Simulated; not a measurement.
# Ru4Si4Ce2, PBE: a self-consistent calculation at fixed positions

Program: an electronic-structure code (development build), plane waves with its own PAW datasets. The cell is strained, with displaced atoms. It was generated, and needn't be a real material.

## Input

Lengths are in Å, energies in eV and positions fractional. Keys for the starting density, mixing and convergence are left out.

```yaml
crystal:
  lattice:
    - [-2.065721, 6.449498, 5.065748]
    - [4.128903, -0.082802, 0.105059]
    - [1.900118, 1.968296, -4.903797]
  atoms:
    - { symbol: Ru, position: [0.375744, 0.274894, 0.888237] }
    - { symbol: Ru, position: [0.852168, 0.235972, 0.332765] }
    - { symbol: Ru, position: [0.118854, 0.777533, 0.628204] }
    - { symbol: Ru, position: [0.605354, 0.719318, 0.119014] }
    - { symbol: Si, position: [0.183938, 0.391433, 0.438153] }
    - { symbol: Si, position: [0.683357, 0.329373, 0.948308] }
    - { symbol: Si, position: [0.294666, 0.636335, 0.00498] }
    - { symbol: Si, position: [0.789633, 0.661329, 0.525862] }
    - { symbol: Ce, position: [0.029991, 0.029589, 0.983978] }
    - { symbol: Ce, position: [0.524308, 0.987034, 0.487984] }
kpoints:
  mp_grid: { grid: [3, 5, 4], shift: [0.0, 0.5, 0.5] }
magnetization:
  spin_polarized: true
scf:
  occupations: { method: fermi_dirac, width: 0.0203 }
hamiltonian:
  pseudopotentials: { kind: paw }
  xc: pbe
basis:
  ecutwfc: 420
```

## Result

- Free energy: -39215.0037 eV per cell, -3921.5004 eV per atom (its zero depends on the PAW datasets)
- Energy extrapolated to zero smearing: -39214.9959 eV per cell
- Valence electrons: 104
- k-points at the start of the run: 30
- Spin: collinear
- Total spin moment of the cell: about 0.8 μB

Electrons near each atom are the smooth valence density's integral over a sphere (radii in Å: Ru 1.40, Si 1.40, Ce 1.40). The spheres may overlap, only waves up to 11 Å⁻¹ are summed, and the values aren't ionic charges. The spin moments are the program's own, from other spheres that don't overlap.

| Atom | Electrons | Spin moment, μB |
|---|---|---|
| Ru 1 | 15.57 | -0.01 |
| Ru 2 | 15.51 | 0.00 |
| Ru 3 | 15.50 | -0.01 |
| Ru 4 | 15.56 | -0.01 |
| Si 5 | 3.62 | 0.00 |
| Si 6 | 4.13 | 0.00 |
| Si 7 | 4.49 | 0.00 |
| Si 8 | 3.94 | 0.00 |
| Ce 9 | 9.36 | 0.33 |
| Ce 10 | 9.37 | 0.26 |

Long-wave Fourier components of the smooth valence density, as its integral over the cell times exp(-iG·r), in electrons:

| h k l | d, Å | Re | Im |
|---|---|---|---|
| 1 0 0 | 7.861 | -2.65 | 0.14 |
| 0 0 1 | 5.119 | 4.21 | -2.05 |
| 1 0 -1 | 4.989 | -38.1 | -5.54 |
| 2 0 0 | 3.930 | 7.04 | -5.52 |
| 0 1 0 | 3.881 | 7.31 | -0.69 |
| 1 0 1 | 3.820 | 10.6 | -1.10 |
| 1 -1 -1 | 3.743 | 6.03 | -2.25 |
| 1 -1 0 | 3.718 | 2.93 | 0.72 |
| 2 0 -1 | 3.662 | 0.25 | 1.08 |
| 0 1 1 | 3.545 | -7.62 | -3.51 |
| 1 1 0 | 3.283 | 6.14 | -0.85 |
| 2 -1 -1 | 3.236 | -3.66 | -0.80 |
| 2 -1 0 | 3.006 | -25.5 | -8.14 |
| 1 1 1 | 2.885 | -23.2 | -4.40 |

This state isn't known to be the ground state. An open f shell has many self-consistent states, and a run often ends in a higher one.
